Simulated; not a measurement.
# OSi2Ni2, a composed functional: a self-consistent calculation at fixed positions

Program: an electronic-structure code (development build), plane waves with its own PAW datasets. The cell is a known structure type with other elements put in, then strained and with its atoms displaced. It was generated, and needn't be a real material.

## Input

Lengths are in Å, energies in eV and positions fractional. Keys for the starting density, mixing and convergence are left out.

```yaml
crystal:
  lattice:
    - [-0.063013, 3.656809, -0.049628]
    - [3.50988, -0.063013, -0.092023]
    - [1.842205, 1.860951, -4.625611]
  atoms:
    - { symbol: O, position: [0.00727, 0.022515, 0.997226] }
    - { symbol: Si, position: [0.376058, 0.381517, 0.226733] }
    - { symbol: Si, position: [0.601362, 0.603334, 0.770068] }
    - { symbol: Ni, position: [0.775545, 0.265094, 0.498062] }
    - { symbol: Ni, position: [0.247322, 0.755641, 0.491121] }
kpoints:
  mp_grid: { grid: [3, 3, 2], shift: [0, 0, 0] }
magnetization:
  spin_polarized: false
scf:
  occupations: { method: fermi_dirac }
hamiltonian:
  pseudopotentials: { kind: paw }
  xc:
    exchange: pbe
    correlation: pbe
    exx: { coeff: 0.231, omega: 0.288 }
basis:
  ecutwfc: 420
```

## Result

The hybrid ran on the mesh above. Its free energy and density were then corrected to a 5×6×4 mesh, by adding the change that a PBE run showed between the two meshes.

- Free energy: -13511.1728 eV per cell, -2702.2346 eV per atom (its zero depends on the PAW datasets)
- Valence electrons: 50
- k-points at the start of the run: 10
- Spin: not polarised

Electrons near each atom are the smooth valence density's integral over a sphere (radii in Å: O 0.95, Si 1.40, Ni 1.38). The spheres may overlap, only waves up to 11 Å⁻¹ are summed, and the values aren't ionic charges.

| Atom | Electrons |
|---|---|
| O 1 | 5.37 |
| Si 2 | 4.24 |
| Si 3 | 4.07 |
| Ni 4 | 18.41 |
| Ni 5 | 18.41 |

Long-wave Fourier components of the smooth valence density, as its integral over the cell times exp(-iG·r), in electrons:

| h k l | d, Å | Re | Im |
|---|---|---|---|
| 0 0 1 | 4.549 | -25.7 | -0.98 |
| 1 0 1 | 3.425 | -0.60 | -0.18 |
| 1 0 0 | 3.357 | 5.22 | -0.56 |
| 0 1 1 | 3.330 | 4.14 | -0.73 |
| 0 1 0 | 3.214 | 1.89 | -0.69 |
| 1 -1 0 | 2.576 | -19.9 | 0.58 |
| 1 1 1 | 2.485 | -19.3 | 2.03 |
| 1 0 2 | 2.368 | 7.22 | 0.01 |
| 0 1 2 | 2.356 | 2.18 | -0.35 |
| 1 0 -1 | 2.301 | 2.33 | -0.02 |
| 0 0 2 | 2.274 | 26.3 | 1.70 |
| 1 -1 -1 | 2.260 | 26.6 | -0.67 |
| 0 1 -1 | 2.235 | 3.78 | -0.53 |
| 1 1 2 | 2.235 | 26.0 | -2.10 |

This state isn't known to be the ground state.
